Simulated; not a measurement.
# HfH3, a composed functional: a self-consistent calculation at fixed positions

Program: an electronic-structure code (development build), plane waves with its own PAW datasets. The system is an isolated atom, molecule or cluster in a periodic box.

## Input

Lengths are in Å, energies in eV and positions fractional. Keys for the starting density, mixing and convergence are left out.

```yaml
crystal:
  lattice:
    - [14.038977, 0.0, 0.0]
    - [0.0, 14.038977, 0.0]
    - [0.0, 0.0, 14.038977]
  atoms:
    - { symbol: Hf, position: [0.5, 0.5, 0.5] }
    - { symbol: H, position: [0.633296948, 0.5, 0.554760627] }
    - { symbol: H, position: [0.433351526, 0.615438544, 0.554760627] }
    - { symbol: H, position: [0.433351526, 0.384561456, 0.554760627] }
kpoints:
  mp_grid: { grid: [1, 1, 1], shift: [0.0, 0.0, 0.0] }
magnetization:
  spin_polarized: false
scf:
  occupations: { method: fermi_dirac, width: 0.0418 }
  lower_state_search: "off"
hamiltonian:
  pseudopotentials: { kind: paw }
  xc: { exchange: r2scan, correlation: pbesol }
basis:
  ecutwfc: 500
```

## Result

- Free energy: -15788.5066 eV per cell, -3947.1267 eV per atom (its zero depends on the PAW datasets)
- Energy extrapolated to zero smearing: -15788.4777 eV per cell
- Valence electrons: 29
- k-points at the start of the run: 1
- Spin: not polarised

Electrons near each atom are the smooth valence density's integral over a sphere (radii in Å: Hf 1.40, H 0.66). The spheres may overlap, only waves up to 11 Å⁻¹ are summed, and the values aren't ionic charges.

| Atom | Electrons |
|---|---|
| Hf 1 | 23.63 |
| H 2 | 0.63 |
| H 3 | 0.63 |
| H 4 | 0.63 |

Long-wave Fourier components of the smooth valence density, as its integral over the cell times exp(-iG·r), in electrons:

| h k l | d, Å | Re | Im |
|---|---|---|---|
| 0 0 1 | 14.039 | -28.1 | 1.19 |
| 0 1 0 | 14.039 | -27.8 | 0.00 |
| 1 0 0 | 14.039 | -27.8 | -0.09 |
| 0 1 1 | 9.927 | 27.0 | -0.96 |
| 0 1 -1 | 9.927 | 27.0 | 0.96 |
| 1 0 1 | 9.927 | 27.0 | -0.88 |
| 1 0 -1 | 9.927 | 27.0 | 1.04 |
| 1 1 0 | 9.927 | 26.7 | -0.17 |
| 1 -1 0 | 9.927 | 26.7 | -0.17 |
| 1 1 1 | 8.105 | -25.9 | 0.91 |
| 1 1 -1 | 8.105 | -26.0 | -0.60 |
| 1 -1 1 | 8.105 | -25.9 | 0.91 |
| 1 -1 -1 | 8.105 | -26.0 | -0.60 |
| 0 0 2 | 7.019 | 25.8 | -2.17 |

This state isn't known to be the ground state.
